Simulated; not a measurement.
# F6TiRb2K, PBE: a self-consistent calculation at fixed positions

Program: an electronic-structure code (development build), plane waves with its own PAW datasets. The cell is strained, with displaced atoms. It was generated, and needn't be a real material.

## Input

Lengths are in Å, energies in eV and positions fractional. Keys for the starting density, mixing and convergence are left out.

```yaml
crystal:
  lattice:
    - [-0.16753, 4.467828, 4.534857]
    - [4.136615, 0.028944, 4.338383]
    - [4.407145, 4.541885, -0.241586]
  atoms:
    - { symbol: F, position: [0.809997, 0.23016, 0.20047] }
    - { symbol: F, position: [0.210997, 0.773276, 0.227736] }
    - { symbol: F, position: [0.227572, 0.768767, 0.781743] }
    - { symbol: F, position: [0.78011, 0.251049, 0.759481] }
    - { symbol: F, position: [0.247296, 0.19333, 0.778413] }
    - { symbol: F, position: [0.788602, 0.755982, 0.230931] }
    - { symbol: Ti, position: [0.00526, 0.996004, 0.006621] }
    - { symbol: Rb, position: [0.234047, 0.250602, 0.262059] }
    - { symbol: Rb, position: [0.763266, 0.740369, 0.73574] }
    - { symbol: K, position: [0.500551, 0.496141, 0.499324] }
kpoints:
  mp_grid: { grid: [4, 4, 4], shift: [0.0, 0.5, 0.5] }
magnetization:
  spin_polarized: false
scf:
  occupations: { method: fermi_dirac }
  lower_state_search: "off"
hamiltonian:
  pseudopotentials: { kind: paw }
  xc: pbe
basis:
  ecutwfc: 420
```

## Result

- Free energy: -15435.6082 eV per cell, -1543.5608 eV per atom (its zero depends on the PAW datasets)
- Energy extrapolated to zero smearing: -15435.4794 eV per cell
- Valence electrons: 81
- k-points at the start of the run: 32
- Spin: not polarised

Electrons near each atom are the smooth valence density's integral over a sphere (radii in Å: F 0.96, Ti 1.40, Rb 1.40, K 1.40). The spheres may overlap, only waves up to 11 Å⁻¹ are summed, and the values aren't ionic charges.

| Atom | Electrons |
|---|---|
| F 1 | 6.75 |
| F 2 | 6.73 |
| F 3 | 6.72 |
| F 4 | 6.70 |
| F 5 | 6.71 |
| F 6 | 6.70 |
| Ti 7 | 11.63 |
| Rb 8 | 7.45 |
| Rb 9 | 7.45 |
| K 10 | 7.96 |

Long-wave Fourier components of the smooth valence density, as the integral over the cell of the density times exp(-iG·r), in electrons:

| h k l | d, Å | Re | Im |
|---|---|---|---|
| 0 0 1 | 5.381 | 8.05 | -0.19 |
| 1 0 0 | 5.263 | 11.6 | -0.79 |
| 1 1 1 | 5.005 | 9.82 | -0.64 |
| 0 1 0 | 4.959 | 7.06 | 0.40 |
| 1 1 0 | 4.540 | 16.8 | -3.03 |
| 1 0 1 | 4.489 | 16.9 | -4.31 |
| 0 1 1 | 4.339 | 17.3 | 0.12 |
| 1 0 -1 | 3.303 | 12.9 | 2.58 |
| 0 1 -1 | 3.206 | 11.5 | -0.50 |
| 2 1 1 | 3.179 | 11.8 | -1.18 |
| 1 1 2 | 3.156 | 11.7 | -0.52 |
| 1 -1 0 | 3.085 | 10.9 | -3.63 |
| 1 2 1 | 2.994 | 10.6 | -1.47 |
| 1 1 -1 | 2.815 | 1.81 | -0.84 |

This state isn't known to be the ground state.
